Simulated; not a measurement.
# O4Ag2Cu2, PBE +U: a self-consistent calculation at fixed positions

Program: an electronic-structure code (development build), plane waves with its own PAW datasets. The cell matches entry 1509289 of the Crystallography Open Database, at 1.041 times its volume per atom.

## Input

Lengths are in Å, energies in eV and positions fractional. Keys for the starting density, mixing and convergence are left out.

```yaml
crystal:
  lattice:
    - [6.15777481, 0.0, 0.0]
    - [4.91694609, -1.42339505, -5.6613298]
    - [4.91694609, 1.42339505, -5.6613298]
  atoms:
    - { symbol: O, position: [0.4952, 0.6505, 0.6505] }
    - { symbol: O, position: [0.9952, 0.1505, 0.1505] }
    - { symbol: O, position: [0.0048, 0.8495, 0.8495] }
    - { symbol: O, position: [0.5048, 0.3495, 0.3495] }
    - { symbol: Ag, position: [0.0, 0.0, 0.0] }
    - { symbol: Ag, position: [0.5, 0.5, 0.5] }
    - { symbol: Cu, position: [0.25, 0.25, 0.25] }
    - { symbol: Cu, position: [0.75, 0.75, 0.75] }
kpoints:
  mp_grid: { grid: [4, 6, 6], shift: [0.5, 0.0, 0.0] }
magnetization:
  spin_polarized: true
scf:
  occupations: { method: gaussian, width: 0.0698 }
hamiltonian:
  pseudopotentials: { kind: paw }
  xc: pbe
  hubbard:
    projectors: all-electron-ortho-atomic
    sites: [{ species: Cu, l: d, u_eff: 6.73 }]
basis:
  ecutwfc: 420
```

## Result

- Free energy: -30690.5532 eV per cell, -3836.3191 eV per atom (its zero depends on the PAW datasets)
- Energy extrapolated to zero smearing: -30690.5524 eV per cell
- Valence electrons: 100
- k-points at the start of the run: 42
- Spin: collinear, with every site's spin moment under 0.01 μB

Electrons near each atom are the smooth valence density's integral over a sphere (radii in Å: O 0.95, Ag 1.40, Cu 1.40). The spheres may overlap, only waves up to 11 Å⁻¹ are summed, and the values aren't ionic charges.

| Atom | Electrons |
|---|---|
| O 1 | 5.55 |
| O 2 | 5.55 |
| O 3 | 5.55 |
| O 4 | 5.55 |
| Ag 5 | 17.90 |
| Ag 6 | 17.90 |
| Cu 7 | 19.39 |
| Cu 8 | 19.39 |

Long-wave Fourier components of the smooth valence density, as its integral over the cell times exp(-iG·r), in electrons:

| h k l | d, Å | Re | Im |
|---|---|---|---|
| 0 1 1 | 5.661 | -8.30 | 0.00 |
| 2 2 2 | 3.007 | -18.2 | 0.00 |
| 2 1 1 | 2.928 | 48.8 | 0.00 |
| 0 2 2 | 2.831 | 38.7 | 0.00 |
| 1 0 1 | 2.560 | 4.90 | 0.00 |
| 1 1 0 | 2.560 | 4.90 | 0.00 |
| 1 1 2 | 2.461 | 33.3 | 0.00 |
| 1 2 1 | 2.461 | 33.3 | 0.00 |
| 2 3 3 | 2.448 | 59.1 | 0.00 |
| 2 0 0 | 2.325 | 9.08 | 0.00 |
| 1 0 -1 | 2.223 | 51.5 | 0.00 |
| 1 -1 0 | 2.223 | 51.5 | 0.00 |
| 1 2 3 | 2.041 | -5.96 | 0.00 |
| 1 3 2 | 2.041 | -5.96 | 0.00 |

This state isn't known to be the ground state.
